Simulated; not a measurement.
# Au4In4Br4, a composed functional: a self-consistent calculation at fixed positions

Program: an electronic-structure code (development build), plane waves with its own PAW datasets. The cell is a known structure type with other elements put in, at an estimated volume. It was generated, and needn't be a real material.

## Input

Lengths are in Å, energies in eV and positions fractional. Keys for the starting density, mixing and convergence are left out.

```yaml
crystal:
  lattice:
    - [7.015394, 0.0, 0.0]
    - [0.0, 7.23206, 0.0]
    - [3.324848, 0.0, 7.05636]
  atoms:
    - { symbol: Au, position: [0.7758, 0.1308, 0.4414] }
    - { symbol: Au, position: [0.7242, 0.6308, 0.0586] }
    - { symbol: Au, position: [0.2242, 0.8692, 0.5586] }
    - { symbol: Au, position: [0.2758, 0.3692, 0.9414] }
    - { symbol: In, position: [0.8575, 0.3006, 0.1181] }
    - { symbol: In, position: [0.6425, 0.8006, 0.3819] }
    - { symbol: In, position: [0.1425, 0.6994, 0.8819] }
    - { symbol: In, position: [0.3575, 0.1994, 0.6181] }
    - { symbol: Br, position: [0.767, 0.1026, 0.9163] }
    - { symbol: Br, position: [0.733, 0.6026, 0.5837] }
    - { symbol: Br, position: [0.233, 0.8974, 0.0837] }
    - { symbol: Br, position: [0.267, 0.3974, 0.4163] }
kpoints:
  mp_grid: { grid: [3, 3, 3], shift: [0.0, 0.5, 0.0] }
magnetization:
  spin_polarized: false
scf:
  occupations: { method: fermi_dirac }
  lower_state_search: "off"
hamiltonian:
  pseudopotentials: { kind: paw }
  xc: { exchange: r2scan, correlation: pbe }
basis:
  ecutwfc: 500
```

## Result

- Free energy: -86264.4964 eV per cell, -7188.7080 eV per atom (its zero depends on the PAW datasets)
- Energy extrapolated to zero smearing: -86264.4585 eV per cell
- Valence electrons: 156
- k-points at the start of the run: 10
- Spin: not polarised

Electrons near each atom are the smooth valence density's integral over a sphere (radii in Å: Au 1.40, In 1.40, Br 1.40). The spheres may overlap, only waves up to 11 Å⁻¹ are summed, and the values aren't ionic charges.

| Atom | Electrons |
|---|---|
| Au 1 | 17.84 |
| Au 2 | 17.84 |
| Au 3 | 17.84 |
| Au 4 | 17.84 |
| In 5 | 11.55 |
| In 6 | 11.55 |
| In 7 | 11.55 |
| In 8 | 11.55 |
| Br 9 | 6.16 |
| Br 10 | 6.16 |
| Br 11 | 6.16 |
| Br 12 | 6.16 |

Long-wave Fourier components of the smooth valence density, as its integral over the cell times exp(-iG·r), in electrons:

| h k l | d, Å | Re | Im |
|---|---|---|---|
| 1 0 1 | 6.216 | 48.5 | 0.00 |
| 0 1 1 | 5.051 | -35.4 | 0.00 |
| 0 1 -1 | 5.051 | -35.4 | 0.00 |
| 1 1 0 | 4.770 | 0.39 | 0.00 |
| 1 -1 0 | 4.770 | 0.39 | 0.00 |
| 1 1 1 | 4.714 | -27.7 | 0.00 |
| 1 -1 1 | 4.714 | 27.7 | 0.00 |
| 1 0 -1 | 3.954 | -21.1 | 0.00 |
| 0 2 0 | 3.616 | -27.5 | 0.00 |
| 0 0 2 | 3.528 | 49.4 | 0.00 |
| 1 1 -1 | 3.470 | 5.84 | 0.00 |
| 1 -1 -1 | 3.470 | -5.84 | 0.00 |
| 1 1 2 | 3.406 | -37.4 | 0.00 |
| 1 -1 2 | 3.406 | -37.4 | 0.00 |

This state isn't known to be the ground state.
